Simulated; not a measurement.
# Hg2F2Cu, PBE with spin-orbit coupling: a self-consistent calculation at fixed positions

Program: an electronic-structure code (development build), plane waves with its own PAW datasets. The cell is a crystal's, with a point defect. It was generated, and needn't be a real material.

## Input

Lengths are in Å, energies in eV and positions fractional. Keys for the starting density, mixing and convergence are left out.

```yaml
crystal:
  lattice:
    - [-0.002533, 3.738068, 0.010472]
    - [3.73953, -0.002533, -0.000165]
    - [1.868745, 1.852173, -5.589141]
  atoms:
    - { symbol: Hg, position: [0.142151, 0.138347, 0.758412] }
    - { symbol: Hg, position: [0.829609, 0.906, 0.254536] }
    - { symbol: F, position: [0.311203, 0.303105, 0.380423] }
    - { symbol: F, position: [0.609404, 0.673183, 0.659694] }
    - { symbol: Cu, position: [0.477425, 0.522862, 0.992915], spin: 1, spin_axis: [0.30251, 0.29983, -0.90476] }
kpoints:
  mp_grid: { grid: [5, 5, 3], shift: [0.0, 0.5, 0.0] }
magnetization:
  noncollinear: true
  spin_orbit: true
scf:
  occupations: { method: methfessel_paxton, width: 0.0154 }
hamiltonian:
  pseudopotentials: { kind: paw_fr }
  xc: pbe
basis:
  ecutwfc: 420
```

## Result

- Free energy: -35947.6680 eV per cell, -7189.5336 eV per atom (its zero depends on the PAW datasets)
- Energy extrapolated to zero smearing: -35947.6680 eV per cell
- Valence electrons: 73
- k-points at the start of the run: 75
- Spin: spinor wavefunctions, with every site's spin moment under 0.01 μB

Electrons near each atom are the smooth valence density's integral over a sphere (radii in Å: Hg 1.40, F 0.96, Cu 1.40). The spheres may overlap, only waves up to 11 Å⁻¹ are summed, and the values aren't ionic charges.

| Atom | Electrons |
|---|---|
| Hg 1 | 18.56 |
| Hg 2 | 18.49 |
| F 3 | 6.69 |
| F 4 | 6.71 |
| Cu 5 | 18.57 |

Long-wave Fourier components of the smooth valence density, as its integral over the cell times exp(-iG·r), in electrons:

| h k l | d, Å | Re | Im |
|---|---|---|---|
| 0 0 1 | 5.594 | 9.59 | 1.78 |
| 1 0 0 | 3.551 | -6.40 | -2.51 |
| 0 1 1 | 3.547 | -1.94 | -1.60 |
| 0 1 0 | 3.547 | 0.85 | -1.03 |
| 1 0 1 | 3.539 | 5.55 | -2.08 |
| 0 0 2 | 2.797 | -11.2 | 3.67 |
| 1 0 -1 | 2.648 | -22.3 | 0.01 |
| 1 -1 0 | 2.646 | 43.8 | 10.4 |
| 1 1 1 | 2.642 | 45.3 | 0.54 |
| 0 1 2 | 2.641 | -19.7 | 2.52 |
| 0 1 -1 | 2.641 | -18.4 | 5.91 |
| 1 0 2 | 2.633 | -16.0 | -3.25 |
| 1 -1 -1 | 2.395 | 4.01 | 0.58 |
| 1 1 0 | 2.393 | 5.71 | -1.40 |

This state isn't known to be the ground state.
